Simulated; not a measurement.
# F12Cs4Cu2, a composed functional: a self-consistent calculation at fixed positions

Program: an electronic-structure code (development build), plane waves with its own PAW datasets. The cell is strained, with displaced atoms. It was generated, and needn't be a real material.

## Input

Lengths are in Å, energies in eV and positions fractional. Keys for the starting density, mixing and convergence are left out.

```yaml
crystal:
  lattice:
    - [-0.013067, 6.345622, 8.847961]
    - [3.229644, -3.215495, 4.44956]
    - [3.168988, 3.178633, -4.432723]
  atoms:
    - { symbol: F, position: [0.098064, 0.115213, 0.902768] }
    - { symbol: F, position: [0.602124, 0.59841, 0.377781] }
    - { symbol: F, position: [0.397926, 0.3957, 0.585418] }
    - { symbol: F, position: [0.890455, 0.932108, 0.129982] }
    - { symbol: F, position: [0.115418, 0.109026, 0.290265] }
    - { symbol: F, position: [0.600399, 0.605849, 0.8168] }
    - { symbol: F, position: [0.102576, 0.698662, 0.92055] }
    - { symbol: F, position: [0.596544, 0.191157, 0.41044] }
    - { symbol: F, position: [0.393488, 0.417549, 0.219944] }
    - { symbol: F, position: [0.896395, 0.887716, 0.680984] }
    - { symbol: F, position: [0.422277, 0.793283, 0.599842] }
    - { symbol: F, position: [0.891624, 0.293882, 0.118151] }
    - { symbol: Cs, position: [0.381772, 0.844433, 0.099555] }
    - { symbol: Cs, position: [0.877093, 0.395863, 0.644597] }
    - { symbol: Cs, position: [0.125778, 0.635903, 0.377512] }
    - { symbol: Cs, position: [0.632922, 0.107624, 0.880789] }
    - { symbol: Cu, position: [0.995242, 0.023829, 0.994885] }
    - { symbol: Cu, position: [0.499568, 0.51327, 0.509112] }
kpoints:
  mp_grid: { grid: [2, 4, 4], shift: [0.0, 0.5, 0.0] }
magnetization:
  spin_polarized: false
scf:
  occupations: { method: fermi_dirac, width: 0.017 }
  lower_state_search: "off"
hamiltonian:
  pseudopotentials: { kind: paw }
  xc: { exchange: r2scan, correlation: pbe }
basis:
  ecutwfc: 500
```

## Result

- Free energy: -45723.3170 eV per cell, -2540.1843 eV per atom (its zero depends on the PAW datasets)
- Energy extrapolated to zero smearing: -45723.2974 eV per cell
- Valence electrons: 158
- k-points at the start of the run: 16
- Spin: not polarised

Electrons near each atom are the smooth valence density's integral over a sphere (radii in Å: F 0.96, Cs 1.40, Cu 1.40). The spheres may overlap, only waves up to 11 Å⁻¹ are summed, and the values aren't ionic charges.

| Atom | Electrons |
|---|---|
| F 1 | 6.74 |
| F 2 | 6.68 |
| F 3 | 6.72 |
| F 4 | 6.66 |
| F 5 | 6.68 |
| F 6 | 6.70 |
| F 7 | 6.67 |
| F 8 | 6.66 |
| F 9 | 6.72 |
| F 10 | 6.69 |
| F 11 | 6.82 |
| F 12 | 6.76 |
| Cs 13 | 6.69 |
| Cs 14 | 6.69 |
| Cs 15 | 6.68 |
| Cs 16 | 6.70 |
| Cu 17 | 20.32 |
| Cu 18 | 21.05 |

Long-wave Fourier components of the smooth valence density, as its integral over the cell times exp(-iG·r), in electrons:

| h k l | d, Å | Re | Im |
|---|---|---|---|
| 1 0 0 | 10.319 | -1.18 | 1.63 |
| 0 1 0 | 5.476 | -0.99 | 0.25 |
| 0 0 1 | 5.415 | 0.08 | -1.42 |
| 1 1 -1 | 5.372 | 1.01 | -2.27 |
| 1 1 0 | 5.201 | 55.9 | -3.70 |
| 0 1 -1 | 5.186 | 56.7 | -3.11 |
| 1 0 -1 | 5.175 | 57.0 | 1.42 |
| 2 0 0 | 5.160 | 55.7 | 0.60 |
| 1 -1 0 | 4.540 | 41.7 | 9.18 |
| 1 0 1 | 4.488 | 40.6 | -0.65 |
| 2 1 -1 | 4.433 | 39.7 | -0.09 |
| 1 -1 1 | 4.135 | -1.33 | 3.59 |
| 2 0 -1 | 4.104 | -2.63 | -4.87 |
| 2 1 0 | 4.104 | -0.21 | 0.50 |

This state isn't known to be the ground state.
